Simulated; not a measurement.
# Tl8I8Co, a composed functional: a self-consistent calculation at fixed positions

Program: an electronic-structure code (development build), plane waves with its own PAW datasets. The cell is a crystal's, with a point defect. It was generated, and needn't be a real material.

## Input

Lengths are in Å, energies in eV and positions fractional. Keys for the starting density, mixing and convergence are left out.

```yaml
crystal:
  lattice:
    - [8.498813, -0.005274, -0.046977]
    - [-0.028763, 8.186316, 4.313212]
    - [-0.046977, 0.10022, 8.425984]
  atoms:
    - { symbol: Tl, position: [0.998135, 0.987197, 0.020841] }
    - { symbol: Tl, position: [0.999996, 0.973327, 0.490838] }
    - { symbol: Tl, position: [0.013069, 0.522015, 0.264602] }
    - { symbol: Tl, position: [0.990749, 0.504204, 0.756647] }
    - { symbol: Tl, position: [0.485275, 0.981396, 0.983002] }
    - { symbol: Tl, position: [0.513182, 0.019485, 0.490814] }
    - { symbol: Tl, position: [0.470319, 0.516947, 0.247319] }
    - { symbol: Tl, position: [0.49164, 0.502448, 0.758741] }
    - { symbol: I, position: [0.225045, 0.263038, 0.163872] }
    - { symbol: I, position: [0.252145, 0.280499, 0.638127] }
    - { symbol: I, position: [0.274661, 0.714458, 0.382934] }
    - { symbol: I, position: [0.263044, 0.770356, 0.823318] }
    - { symbol: I, position: [0.748009, 0.261467, 0.158179] }
    - { symbol: I, position: [0.72762, 0.268335, 0.643352] }
    - { symbol: I, position: [0.770706, 0.760386, 0.411532] }
    - { symbol: I, position: [0.735867, 0.727732, 0.906573] }
    - { symbol: Co, position: [0.497091, 0.738564, 0.492727] }
kpoints:
  mp_grid: { grid: [2, 3, 3], shift: [0.0, 0.0, 0.5] }
magnetization:
  spin_polarized: false
scf:
  occupations: { method: fermi_dirac }
  lower_state_search: "off"
hamiltonian:
  pseudopotentials: { kind: paw }
  xc: { exchange: r2scan, correlation: pbe }
basis:
  ecutwfc: 500
```

## Result

- Free energy: -157011.5301 eV per cell, -9235.9724 eV per atom (its zero depends on the PAW datasets)
- Energy extrapolated to zero smearing: -157011.4072 eV per cell
- Valence electrons: 257
- k-points at the start of the run: 10
- Spin: not polarised

Electrons near each atom are the smooth valence density's integral over a sphere (radii in Å: Tl 1.40, I 1.40, Co 1.39). The spheres may overlap, only waves up to 11 Å⁻¹ are summed, and the values aren't ionic charges.

| Atom | Electrons |
|---|---|
| Tl 1 | 11.10 |
| Tl 2 | 11.18 |
| Tl 3 | 11.14 |
| Tl 4 | 11.14 |
| Tl 5 | 11.14 |
| Tl 6 | 11.22 |
| Tl 7 | 11.17 |
| Tl 8 | 11.34 |
| I 9 | 15.10 |
| I 10 | 15.11 |
| I 11 | 15.38 |
| I 12 | 15.11 |
| I 13 | 15.10 |
| I 14 | 15.09 |
| I 15 | 15.20 |
| I 16 | 15.11 |
| Co 17 | 17.33 |

Long-wave Fourier components of the smooth valence density, as its integral over the cell times exp(-iG·r), in electrons:

| h k l | d, Å | Re | Im |
|---|---|---|---|
| 1 0 0 | 8.498 | -19.4 | -3.21 |
| 0 1 0 | 8.134 | -11.3 | 21.9 |
| 0 1 1 | 7.556 | -0.19 | -17.1 |
| 0 0 1 | 7.408 | -24.0 | -0.62 |
| 1 -1 0 | 5.880 | 1.14 | 19.4 |
| 1 1 0 | 5.873 | 2.54 | -10.8 |
| 1 -1 -1 | 5.676 | -7.30 | -10.3 |
| 1 1 1 | 5.618 | 1.83 | 0.53 |
| 1 0 -1 | 5.610 | 15.2 | 10.3 |
| 1 0 1 | 5.559 | 15.0 | -3.00 |
| 0 2 1 | 4.611 | 10.3 | 2.49 |
| 0 1 -1 | 4.510 | 5.97 | -13.9 |
| 2 0 0 | 4.249 | -13.8 | 4.30 |
| 0 1 2 | 4.212 | -24.6 | 35.9 |

This state isn't known to be the ground state.
